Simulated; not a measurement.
# ZrInAu2, PBE0: a self-consistent calculation at fixed positions

Program: an electronic-structure code (development build), plane waves with its own PAW datasets. The cell is a known structure type with other elements put in, at an estimated volume, with no exact symmetry. It was generated, and needn't be a real material.

## Input

Lengths are in Å, energies in eV and positions fractional. Keys for the starting density, mixing and convergence are left out.

```yaml
crystal:
  lattice:
    - [0.03429299, 3.34084749, 3.20282071]
    - [3.3128526, -0.03543207, 3.27254678]
    - [3.36005116, 3.45777212, -0.08263164]
  atoms:
    - { symbol: Zr, position: [0.538602, 0.558502, 0.47319] }
    - { symbol: In, position: [0.021845, 0.004588, 0.99968] }
    - { symbol: Au, position: [0.270388, 0.283406, 0.215286] }
    - { symbol: Au, position: [0.741626, 0.727382, 0.788319] }
kpoints:
  mp_grid: { grid: [3, 3, 3], shift: [0, 0, 0] }
magnetization:
  spin_polarized: false
scf:
  occupations: { method: cold, width: 0.09 }
hamiltonian:
  pseudopotentials: { kind: paw }
  xc: pbe0
basis:
  ecutwfc: 420
```

## Result

The hybrid ran on the mesh above. Its free energy and density were then corrected to a 5×5×5 mesh, by adding the change that a PBE run showed between the two meshes.

- Free energy: -36087.1266 eV per cell, -9021.7817 eV per atom (its zero depends on the PAW datasets)
- Valence electrons: 63
- k-points at the start of the run: 14
- Spin: not polarised

Electrons near each atom are the smooth valence density's integral over a sphere (radii in Å: Zr 1.40, In 1.40, Au 1.40). The spheres may overlap, only waves up to 11 Å⁻¹ are summed, and the values aren't ionic charges.

| Atom | Electrons |
|---|---|
| Zr 1 | 10.01 |
| In 2 | 11.62 |
| Au 3 | 18.07 |
| Au 4 | 18.09 |

Long-wave Fourier components of the smooth valence density, as its integral over the cell times exp(-iG·r), in electrons:

| h k l | d, Å | Re | Im |
|---|---|---|---|
| 0 0 1 | 3.946 | 8.16 | -1.36 |
| 0 1 0 | 3.874 | -2.79 | 2.63 |
| 1 1 1 | 3.819 | 3.26 | 1.66 |
| 1 0 0 | 3.769 | -0.72 | 0.65 |
| 1 0 1 | 3.414 | -10.7 | -0.37 |
| 0 1 1 | 3.319 | -10.8 | -0.38 |
| 1 1 0 | 3.276 | -11.0 | -3.36 |
| 0 1 -1 | 2.419 | 26.9 | -2.77 |
| 1 1 2 | 2.409 | 28.2 | -3.84 |
| 1 -1 0 | 2.351 | 27.8 | -0.17 |
| 1 0 -1 | 2.335 | 26.3 | -2.86 |
| 1 2 1 | 2.328 | 25.7 | -6.06 |
| 2 1 1 | 2.312 | 25.9 | -6.32 |
| 1 0 2 | 2.087 | -3.79 | -0.68 |

This state isn't known to be the ground state.
